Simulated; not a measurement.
# Se4B4, a composed functional: a self-consistent calculation at fixed positions

Program: an electronic-structure code (development build), plane waves with its own PAW datasets. The cell is a known structure type with other elements put in, then strained and with its atoms displaced. It was generated, and needn't be a real material.

## Input

Lengths are in Å, energies in eV and positions fractional. Keys for the starting density, mixing and convergence are left out.

```yaml
crystal:
  lattice:
    - [9.806589, -0.000194, -0.005484]
    - [-6.9e-05, 3.510436, -0.002741]
    - [-0.002225, -0.003142, 3.982077]
  atoms:
    - { symbol: Se, position: [0.156693, 0.783112, 0.500918] }
    - { symbol: Se, position: [0.3528, 0.27489, 0.999554] }
    - { symbol: Se, position: [0.62919, 0.744807, 0.010117] }
    - { symbol: Se, position: [0.844687, 0.218347, 0.456569] }
    - { symbol: B, position: [0.372402, 0.714347, 0.710595] }
    - { symbol: B, position: [0.105339, 0.285719, 0.093923] }
    - { symbol: B, position: [0.882815, 0.738628, 0.829522] }
    - { symbol: B, position: [0.630073, 0.198854, 0.380033] }
kpoints:
  mp_grid: { grid: [2, 5, 5], shift: [0.5, 0.0, 0.0] }
magnetization:
  spin_polarized: false
scf:
  occupations: { method: cold, width: 0.0774 }
  lower_state_search: "off"
hamiltonian:
  pseudopotentials: { kind: paw }
  xc: { exchange: rpw86, correlation: lyp }
basis:
  ecutwfc: 420
```

## Result

- Free energy: -22633.6540 eV per cell, -2829.2068 eV per atom (its zero depends on the PAW datasets)
- Energy extrapolated to zero smearing: -22633.6547 eV per cell
- Valence electrons: 76
- k-points at the start of the run: 25
- Spin: not polarised

Electrons near each atom are the smooth valence density's integral over a sphere (radii in Å: Se 1.40, B 1.15). The spheres may overlap, only waves up to 11 Å⁻¹ are summed, and the values aren't ionic charges.

| Atom | Electrons |
|---|---|
| Se 1 | 14.90 |
| Se 2 | 15.16 |
| Se 3 | 14.93 |
| Se 4 | 15.01 |
| B 5 | 2.63 |
| B 6 | 2.21 |
| B 7 | 2.25 |
| B 8 | 2.47 |

Long-wave Fourier components of the smooth valence density, as its integral over the cell times exp(-iG·r), in electrons:

| h k l | d, Å | Re | Im |
|---|---|---|---|
| 1 0 0 | 9.807 | -2.27 | -1.01 |
| 2 0 0 | 4.903 | -14.1 | -0.40 |
| 0 0 1 | 3.982 | 1.07 | -2.97 |
| 1 0 -1 | 3.691 | -29.8 | -0.11 |
| 1 0 1 | 3.688 | -22.1 | -2.63 |
| 0 1 0 | 3.510 | 2.21 | 0.14 |
| 1 -1 0 | 3.305 | 1.99 | 3.00 |
| 1 1 0 | 3.305 | 4.99 | 0.56 |
| 3 0 0 | 3.269 | -2.26 | 3.40 |
| 2 0 -1 | 3.093 | 7.13 | -0.86 |
| 2 0 1 | 3.089 | 3.07 | 1.22 |
| 2 -1 0 | 2.854 | -36.2 | -3.80 |
| 2 1 0 | 2.854 | 33.7 | 0.21 |
| 0 1 -1 | 2.635 | -1.14 | 0.81 |

This state isn't known to be the ground state.
